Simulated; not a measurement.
# Ag2O4Fe2, r2SCAN: a self-consistent calculation at fixed positions

Program: an electronic-structure code (development build), plane waves with its own PAW datasets. The cell matches entry 4331398 of the Crystallography Open Database, at 1.045 times its volume per atom.

## Input

Lengths are in Å, energies in eV and positions fractional. Keys for the starting density, mixing and convergence are left out.

```yaml
crystal:
  lattice:
    - [3.08378652, 1.7804197, 12.57557]
    - [-1.54189326, 0.89020985, 6.287785]
    - [0.0, -1.78042984, 6.287785]
  atoms:
    - { symbol: Ag, position: [0.0, 0.0, 0.0] }
    - { symbol: Ag, position: [0.5, 0.0, 0.0] }
    - { symbol: O, position: [0.0556, 0.1112, 0.1112] }
    - { symbol: O, position: [0.5556, 0.1112, 0.1112] }
    - { symbol: O, position: [0.4444, 0.8888, 0.8888] }
    - { symbol: O, position: [0.9444, 0.8888, 0.8888] }
    - { symbol: Fe, position: [0.25, 0.5, 0.5], spin: 4.0 }
    - { symbol: Fe, position: [0.75, 0.5, 0.5], spin: -4.0 }
kpoints:
  mp_grid: { grid: [4, 7, 7], shift: [0.0, 0.5, 0.5] }
magnetization:
  spin_polarized: true
scf:
  occupations: { method: cold, width: 0.2254 }
hamiltonian:
  pseudopotentials: { kind: paw }
  xc: r2scan
basis:
  ecutwfc: 500
```

## Result

- Free energy: -26452.4008 eV per cell, -3306.5501 eV per atom (its zero depends on the PAW datasets)
- Energy extrapolated to zero smearing: -26452.4008 eV per cell
- Valence electrons: 94
- k-points at the start of the run: 60
- Spin: collinear
- Total spin moment of the cell: about 0.0 μB

Electrons near each atom are the smooth valence density's integral over a sphere (radii in Å: Ag 1.40, O 0.95, Fe 1.40). The spheres may overlap, only waves up to 11 Å⁻¹ are summed, and the values aren't ionic charges. The spin moments are the program's own, from other spheres that don't overlap.

| Atom | Electrons | Spin moment, μB |
|---|---|---|
| Ag 1 | 18.08 | 0.00 |
| Ag 2 | 18.08 | 0.00 |
| O 3 | 5.71 | 0.10 |
| O 4 | 5.71 | -0.10 |
| O 5 | 5.71 | 0.10 |
| O 6 | 5.71 | -0.10 |
| Fe 7 | 15.53 | 3.93 |
| Fe 8 | 15.53 | -3.93 |

Long-wave Fourier components of the smooth valence density, as its integral over the cell times exp(-iG·r), in electrons:

| h k l | d, Å | Re | Im |
|---|---|---|---|
| 2 1 1 | 6.288 | -6.03 | 0.00 |
| 4 2 2 | 3.144 | 39.8 | 0.00 |
| 0 0 1 | 2.644 | 14.6 | 0.00 |
| 0 1 0 | 2.644 | 14.6 | 0.00 |
| 2 0 0 | 2.644 | 14.6 | 0.00 |
| 2 1 0 | 2.570 | 45.3 | 0.00 |
| 2 0 1 | 2.570 | 45.3 | 0.00 |
| 0 1 1 | 2.570 | 45.3 | 0.00 |
| 2 2 1 | 2.324 | 25.5 | 0.00 |
| 2 1 2 | 2.324 | 25.5 | 0.00 |
| 4 1 1 | 2.324 | 25.5 | 0.00 |
| 4 2 1 | 2.180 | -11.9 | 0.00 |
| 4 1 2 | 2.180 | -11.9 | 0.00 |
| 2 2 2 | 2.180 | -11.9 | 0.00 |

This state isn't known to be the ground state.
